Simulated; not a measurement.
# Ir4Lu4Rh4, a composed functional: a self-consistent calculation at fixed positions

Program: an electronic-structure code (development build), plane waves with its own PAW datasets. The cell is a known structure type with other elements put in, then strained and with its atoms displaced. It was generated, and needn't be a real material.

## Input

Lengths are in Å, energies in eV and positions fractional. Keys for the starting density, mixing and convergence are left out.

```yaml
crystal:
  lattice:
    - [6.306435, 0.047708, -0.086217]
    - [0.029666, 4.116404, -0.068645]
    - [-0.096423, -0.123457, 6.845318]
  atoms:
    - { symbol: Ir, position: [0.339409, 0.266164, 0.437179] }
    - { symbol: Ir, position: [0.165344, 0.745224, 0.93807] }
    - { symbol: Ir, position: [0.839666, 0.239242, 0.06657] }
    - { symbol: Ir, position: [0.656693, 0.743133, 0.564157] }
    - { symbol: Lu, position: [0.993425, 0.255021, 0.687016] }
    - { symbol: Lu, position: [0.51408, 0.750867, 0.186102] }
    - { symbol: Lu, position: [0.491522, 0.251831, 0.813361] }
    - { symbol: Lu, position: [0.011902, 0.736272, 0.303421] }
    - { symbol: Rh, position: [0.209421, 0.250488, 0.114381] }
    - { symbol: Rh, position: [0.285192, 0.761104, 0.607851] }
    - { symbol: Rh, position: [0.709452, 0.240215, 0.384737] }
    - { symbol: Rh, position: [0.788337, 0.74208, 0.881779] }
kpoints:
  mp_grid: { grid: [3, 5, 3], shift: [0.5, 0.5, 0.0] }
magnetization:
  spin_polarized: false
scf:
  occupations: { method: fermi_dirac }
  lower_state_search: "off"
hamiltonian:
  pseudopotentials: { kind: paw }
  xc: { exchange: r2scan, correlation: pbesol }
basis:
  ecutwfc: 500
```

## Result

- Free energy: -132562.4452 eV per cell, -11046.8704 eV per atom (its zero depends on the PAW datasets)
- Energy extrapolated to zero smearing: -132562.2742 eV per cell
- Valence electrons: 236
- k-points at the start of the run: 23
- Spin: not polarised

Electrons near each atom are the smooth valence density's integral over a sphere (radii in Å: Ir 1.40, Lu 1.40, Rh 1.40). The spheres may overlap, only waves up to 11 Å⁻¹ are summed, and the values aren't ionic charges.

| Atom | Electrons |
|---|---|
| Ir 1 | 16.75 |
| Ir 2 | 16.71 |
| Ir 3 | 16.73 |
| Ir 4 | 16.72 |
| Lu 5 | 23.32 |
| Lu 6 | 23.36 |
| Lu 7 | 23.34 |
| Lu 8 | 23.37 |
| Rh 9 | 17.25 |
| Rh 10 | 17.19 |
| Rh 11 | 17.18 |
| Rh 12 | 17.19 |

Long-wave Fourier components of the smooth valence density, as its integral over the cell times exp(-iG·r), in electrons:

| h k l | d, Å | Re | Im |
|---|---|---|---|
| 0 0 1 | 6.840 | 0.81 | -1.03 |
| 1 0 0 | 6.304 | -0.33 | -0.48 |
| 1 0 -1 | 4.700 | 5.11 | 1.30 |
| 1 0 1 | 4.574 | 5.25 | 0.00 |
| 0 1 0 | 4.114 | -2.83 | 0.01 |
| 0 1 -1 | 3.580 | -19.1 | 0.58 |
| 0 1 1 | 3.473 | 20.9 | 0.87 |
| 1 1 0 | 3.468 | -1.59 | 0.61 |
| 1 -1 0 | 3.424 | -1.41 | 1.34 |
| 0 0 2 | 3.420 | -15.5 | -2.09 |
| 2 0 0 | 3.152 | 12.4 | -3.29 |
| 1 1 -1 | 3.150 | -3.72 | 0.61 |
| 1 -1 1 | 3.078 | 3.95 | 0.89 |
| 1 -1 -1 | 3.045 | 0.43 | -2.11 |

This state isn't known to be the ground state.
